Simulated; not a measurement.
# MgV2O6, a composed functional: a self-consistent calculation at fixed positions

Program: an electronic-structure code (development build), plane waves with its own PAW datasets. The cell is a known structure type with other elements put in, then strained and with its atoms displaced. It was generated, and needn't be a real material.

## Input

Lengths are in Å, energies in eV and positions fractional. Keys for the starting density, mixing and convergence are left out.

```yaml
crystal:
  lattice:
    - [0.002592, 3.588387, 0.000657]
    - [4.715003, -1.790788, 0.001603]
    - [2.640999, 0.000748, -6.333772]
  atoms:
    - { symbol: Mg, position: [0.989064, 0.998259, 0.000733] }
    - { symbol: V, position: [0.825904, 0.615632, 0.646864] }
    - { symbol: V, position: [0.18865, 0.390529, 0.353057] }
    - { symbol: O, position: [0.657369, 0.307166, 0.893373] }
    - { symbol: O, position: [0.358068, 0.69433, 0.113264] }
    - { symbol: O, position: [0.962505, 0.93814, 0.702514] }
    - { symbol: O, position: [0.035862, 0.071259, 0.291484] }
    - { symbol: O, position: [0.668868, 0.38443, 0.440412] }
    - { symbol: O, position: [0.298978, 0.612128, 0.579238] }
kpoints:
  mp_grid: { grid: [3, 3, 2], shift: [0, 0, 0] }
magnetization:
  spin_polarized: false
scf:
  occupations: { method: cold, width: 0.1752 }
hamiltonian:
  pseudopotentials: { kind: paw }
  xc:
    exchange: pbe
    correlation: pbe
    exx: [{ coeff: 0.193, omega: 0.559 }, { coeff: 0.111 }]
basis:
  ecutwfc: 420
```

## Result

The hybrid ran on the mesh above. Its free energy and density were then corrected to a 5×4×3 mesh, by adding the change that a PBE run showed between the two meshes.

- Free energy: -11157.0555 eV per cell, -1239.6728 eV per atom (its zero depends on the PAW datasets)
- Valence electrons: 72
- k-points at the start of the run: 10
- Spin: not polarised

Electrons near each atom are the smooth valence density's integral over a sphere (radii in Å: Mg 1.40, V 1.40, O 0.95). The spheres may overlap, only waves up to 11 Å⁻¹ are summed, and the values aren't ionic charges.

| Atom | Electrons |
|---|---|
| Mg 1 | 9.00 |
| V 2 | 13.98 |
| V 3 | 13.86 |
| O 4 | 5.68 |
| O 5 | 5.70 |
| O 6 | 5.70 |
| O 7 | 5.69 |
| O 8 | 5.77 |
| O 9 | 5.79 |

Long-wave Fourier components of the smooth valence density, as its integral over the cell times exp(-iG·r), in electrons:

| h k l | d, Å | Re | Im |
|---|---|---|---|
| 0 0 1 | 6.335 | -9.38 | 0.38 |
| 0 1 1 | 4.481 | 7.81 | -0.19 |
| 0 1 0 | 4.354 | -9.00 | 0.00 |
| 1 0 0 | 3.319 | 14.3 | 0.12 |
| 1 -1 0 | 3.316 | 13.1 | 0.59 |
| 0 1 2 | 3.216 | 24.2 | -0.70 |
| 0 0 2 | 3.167 | 2.32 | -1.17 |
| 1 0 1 | 3.135 | -15.6 | 2.03 |
| 1 -1 -1 | 3.133 | -15.2 | 1.99 |
| 0 1 -1 | 3.078 | 25.2 | 0.21 |
| 1 0 -1 | 2.778 | 14.0 | 0.12 |
| 1 -1 1 | 2.775 | 15.2 | -0.01 |
| 1 0 2 | 2.480 | -2.82 | 0.44 |
| 1 -1 -2 | 2.479 | -1.51 | -1.41 |

This state isn't known to be the ground state.
